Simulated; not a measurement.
# Be2Se2, Hartree-Fock: a self-consistent calculation at fixed positions

Program: an electronic-structure code (development build), plane waves with its own PAW datasets. The cell is a known structure type with other elements put in, at an estimated volume. It was generated, and needn't be a real material.

## Input

Lengths are in Å, energies in eV and positions fractional. Keys for the starting density, mixing and convergence are left out.

```yaml
crystal:
  lattice:
    - [3.587599, 0.0, 0.0]
    - [-1.793799, 3.106954, 0.0]
    - [0.0, 0.0, 5.861497]
  atoms:
    - { symbol: Be, position: [0.0, 0.0, 0.0] }
    - { symbol: Be, position: [0.0, 0.0, 0.5] }
    - { symbol: Se, position: [0.33333, 0.66667, 0.25] }
    - { symbol: Se, position: [0.66666, 0.33333, 0.75] }
kpoints:
  mp_grid: { grid: [4, 4, 2], shift: [0, 0, 0] }
magnetization:
  spin_polarized: false
scf:
  occupations: { method: cold, width: 0.0198 }
hamiltonian:
  pseudopotentials: { kind: paw }
  xc: hf
basis:
  ecutwfc: 420
```

## Result

The hybrid ran on the mesh above. Its free energy and density were then corrected to a 6×6×3 mesh, by adding the change that a PBE run showed between the two meshes.

- Free energy: -11040.5588 eV per cell, -2760.1397 eV per atom (its zero depends on the PAW datasets)
- Valence electrons: 36
- k-points at the start of the run: 8
- Spin: not polarised

Electrons near each atom are the smooth valence density's integral over a sphere (radii in Å: Be 1.31, Se 1.40). The spheres may overlap, only waves up to 11 Å⁻¹ are summed, and the values aren't ionic charges.

| Atom | Electrons |
|---|---|
| Be 1 | 1.41 |
| Be 2 | 1.41 |
| Se 3 | 15.19 |
| Se 4 | 15.19 |

Long-wave Fourier components of the smooth valence density, as its integral over the cell times exp(-iG·r), in electrons:

| h k l | d, Å | Re | Im |
|---|---|---|---|
| 0 1 0 | 3.107 | -10.3 | 0.00 |
| 1 0 0 | 3.107 | -10.3 | 0.00 |
| 1 -1 0 | 3.107 | -10.3 | 0.00 |
| 0 0 2 | 2.931 | -20.9 | 0.00 |
| 0 1 1 | 2.745 | 17.8 | 0.00 |
| 0 1 -1 | 2.745 | -17.8 | 0.00 |
| 1 0 1 | 2.745 | -17.8 | 0.00 |
| 1 0 -1 | 2.745 | 17.8 | 0.00 |
| 1 -1 1 | 2.745 | 17.8 | 0.00 |
| 1 -1 -1 | 2.745 | -17.8 | 0.00 |
| 0 1 2 | 2.132 | 8.18 | 0.00 |
| 0 1 -2 | 2.132 | 8.18 | 0.00 |
| 1 0 2 | 2.132 | 8.18 | 0.00 |
| 1 0 -2 | 2.132 | 8.18 | 0.00 |

This state isn't known to be the ground state.
